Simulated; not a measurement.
# Pt8Gd4, PBE: a self-consistent calculation at fixed positions

Program: an electronic-structure code (development build), plane waves with its own PAW datasets. The cell matches entry 1522996 of the Crystallography Open Database, at 1.023 times its volume per atom.

## Input

Lengths are in Å, energies in eV and positions fractional. Keys for the starting density, mixing and convergence are left out.

```yaml
crystal:
  lattice:
    - [3.84603824, 7.69207647, 3.84603824]
    - [3.84603824, 0.0, 3.84603824]
    - [-3.84603824, 0.0, 3.84603824]
  atoms:
    - { symbol: Pt, position: [0.125, 0.625, 0.5], spin: 0.0 }
    - { symbol: Pt, position: [0.625, 0.625, 0.0], spin: 0.0 }
    - { symbol: Pt, position: [0.375, 0.625, 0.75], spin: 0.0 }
    - { symbol: Pt, position: [0.875, 0.625, 0.25], spin: 0.0 }
    - { symbol: Pt, position: [0.375, 0.625, 0.25], spin: 0.0 }
    - { symbol: Pt, position: [0.875, 0.625, 0.75], spin: 0.0 }
    - { symbol: Pt, position: [0.125, 0.125, 0.5], spin: 0.0 }
    - { symbol: Pt, position: [0.625, 0.125, 0.0], spin: 0.0 }
    - { symbol: Gd, position: [0.0, 0.0, 0.0], spin: 7.0 }
    - { symbol: Gd, position: [0.5, 0.0, 0.5], spin: -7.0 }
    - { symbol: Gd, position: [0.25, 0.25, 0.0], spin: 7.0 }
    - { symbol: Gd, position: [0.75, 0.25, 0.5], spin: -7.0 }
kpoints:
  mp_grid: { grid: [3, 4, 4], shift: [0.5, 0.0, 0.5] }
magnetization:
  spin_polarized: true
scf:
  occupations: { method: fermi_dirac, width: 0.0255 }
hamiltonian:
  pseudopotentials: { kind: paw }
  xc: pbe
basis:
  ecutwfc: 420
```

## Result

- Free energy: -137526.1101 eV per cell, -11460.5092 eV per atom (its zero depends on the PAW datasets)
- Energy extrapolated to zero smearing: -137526.1055 eV per cell
- Valence electrons: 216
- k-points at the start of the run: 14
- Spin: collinear

Electrons near each atom are the smooth valence density's integral over a sphere (radii in Å: Pt 1.40, Gd 1.40). The spheres may overlap, only waves up to 11 Å⁻¹ are summed, and the values aren't ionic charges. The spin moments are the program's own, from other spheres that don't overlap.

| Atom | Electrons | Spin moment, μB |
|---|---|---|
| Pt 1 | 17.10 | 0.00 |
| Pt 2 | 17.10 | 0.00 |
| Pt 3 | 17.10 | 0.00 |
| Pt 4 | 17.10 | 0.00 |
| Pt 5 | 17.10 | 0.00 |
| Pt 6 | 17.10 | 0.00 |
| Pt 7 | 17.10 | 0.00 |
| Pt 8 | 17.10 | 0.00 |
| Gd 9 | 15.75 | 6.94 |
| Gd 10 | 15.75 | -6.94 |
| Gd 11 | 15.75 | 6.94 |
| Gd 12 | 15.75 | -6.94 |

Long-wave Fourier components of the smooth valence density, as its integral over the cell times exp(-iG·r), in electrons:

| h k l | d, Å | Re | Im |
|---|---|---|---|
| 1 0 -1 | 4.441 | -13.0 | 13.0 |
| 2 1 0 | 4.441 | -13.0 | -13.0 |
| 0 1 0 | 4.441 | -13.0 | 13.0 |
| 1 0 1 | 4.441 | -13.0 | 13.0 |
| 0 0 2 | 2.720 | 37.8 | 0.00 |
| 2 2 0 | 2.720 | 37.7 | 0.00 |
| 1 -1 1 | 2.720 | 37.7 | 0.00 |
| 1 -1 -1 | 2.720 | 37.7 | 0.00 |
| 3 1 1 | 2.720 | 37.7 | 0.00 |
| 3 1 -1 | 2.720 | 37.7 | 0.00 |
| 0 1 2 | 2.319 | 38.8 | -38.8 |
| 1 2 1 | 2.319 | 38.8 | 38.8 |
| 2 1 2 | 2.319 | 38.8 | 38.8 |
| 3 2 1 | 2.319 | 38.8 | -38.8 |

This state isn't known to be the ground state.
